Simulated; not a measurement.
# Ce8O15P, LDA: a self-consistent calculation at fixed positions

Program: an electronic-structure code (development build), plane waves with its own PAW datasets. The cell is a crystal's, with a point defect. It was generated, and needn't be a real material.

## Input

Lengths are in Å, energies in eV and positions fractional. Keys for the starting density, mixing and convergence are left out.

```yaml
crystal:
  lattice:
    - [0.0, 5.48979275, 5.48979275]
    - [5.48979275, 0.0, 5.48979275]
    - [5.48979275, 5.48979275, 0.0]
  atoms:
    - { symbol: Ce, position: [0.0, 0.0, 0.0] }
    - { symbol: Ce, position: [0.0, 0.0, 0.5] }
    - { symbol: Ce, position: [0.0, 0.5, 0.0] }
    - { symbol: Ce, position: [0.0, 0.5, 0.5] }
    - { symbol: Ce, position: [0.5, 0.0, 0.0] }
    - { symbol: Ce, position: [0.5, 0.0, 0.5] }
    - { symbol: Ce, position: [0.5, 0.5, 0.0] }
    - { symbol: Ce, position: [0.5, 0.5, 0.5] }
    - { symbol: O, position: [0.125, 0.125, 0.125] }
    - { symbol: O, position: [0.125, 0.125, 0.625] }
    - { symbol: O, position: [0.125, 0.625, 0.125] }
    - { symbol: O, position: [0.125, 0.625, 0.625] }
    - { symbol: O, position: [0.625, 0.125, 0.125] }
    - { symbol: O, position: [0.625, 0.125, 0.625] }
    - { symbol: O, position: [0.625, 0.625, 0.125] }
    - { symbol: O, position: [0.625, 0.625, 0.625] }
    - { symbol: O, position: [0.375, 0.375, 0.375] }
    - { symbol: O, position: [0.375, 0.375, 0.875] }
    - { symbol: O, position: [0.375, 0.875, 0.375] }
    - { symbol: O, position: [0.375, 0.875, 0.875] }
    - { symbol: O, position: [0.875, 0.375, 0.375] }
    - { symbol: O, position: [0.875, 0.375, 0.875] }
    - { symbol: O, position: [0.875, 0.875, 0.375] }
    - { symbol: P, position: [0.875, 0.875, 0.875], spin: 1.0 }
kpoints:
  mp_grid: { grid: [3, 3, 3], shift: [0.0, 0.0, 0.0] }
magnetization:
  spin_polarized: true
scf:
  occupations: { method: fermi_dirac }
hamiltonian:
  pseudopotentials: { kind: paw }
  xc: lda
basis:
  ecutwfc: 420
```

## Result

- Free energy: -60272.8965 eV per cell, -2511.3707 eV per atom (its zero depends on the PAW datasets)
- Energy extrapolated to zero smearing: -60272.7646 eV per cell
- Valence electrons: 191
- k-points at the start of the run: 4
- Spin: collinear, with every site's spin moment under 0.01 μB

Electrons near each atom are the smooth valence density's integral over a sphere (radii in Å: Ce 1.40, O 0.95, P 1.39). The spheres may overlap, only waves up to 11 Å⁻¹ are summed, and the values aren't ionic charges.

| Atom | Electrons |
|---|---|
| Ce 1 | 9.57 |
| Ce 2 | 9.57 |
| Ce 3 | 9.57 |
| Ce 4 | 9.38 |
| Ce 5 | 9.57 |
| Ce 6 | 9.38 |
| Ce 7 | 9.38 |
| Ce 8 | 9.38 |
| O 9 | 5.63 |
| O 10 | 5.63 |
| O 11 | 5.63 |
| O 12 | 5.63 |
| O 13 | 5.63 |
| O 14 | 5.63 |
| O 15 | 5.63 |
| O 16 | 5.63 |
| O 17 | 5.63 |
| O 18 | 5.63 |
| O 19 | 5.63 |
| O 20 | 5.63 |
| O 21 | 5.63 |
| O 22 | 5.63 |
| O 23 | 5.63 |
| P 24 | 5.39 |

Long-wave Fourier components of the smooth valence density, as its integral over the cell times exp(-iG·r), in electrons:

| h k l | d, Å | Re | Im |
|---|---|---|---|
| 0 0 1 | 6.339 | -1.11 | -1.14 |
| 0 1 0 | 6.339 | -1.11 | -1.14 |
| 1 0 0 | 6.339 | -1.11 | -1.14 |
| 1 1 1 | 6.339 | 1.11 | -1.14 |
| 0 1 1 | 5.490 | 0.00 | -1.82 |
| 1 0 1 | 5.490 | 0.00 | -1.82 |
| 1 1 0 | 5.490 | 0.00 | -1.82 |
| 0 1 -1 | 3.882 | -2.27 | 0.00 |
| 1 0 -1 | 3.882 | -2.27 | 0.00 |
| 1 1 2 | 3.882 | 2.27 | 0.00 |
| 1 2 1 | 3.882 | 2.27 | 0.00 |
| 1 -1 0 | 3.882 | -2.27 | 0.00 |
| 2 1 1 | 3.882 | 2.27 | 0.00 |
| 0 1 2 | 3.311 | 1.83 | -1.77 |

This state isn't known to be the ground state. An open f shell has many self-consistent states, and a run often ends in a higher one.
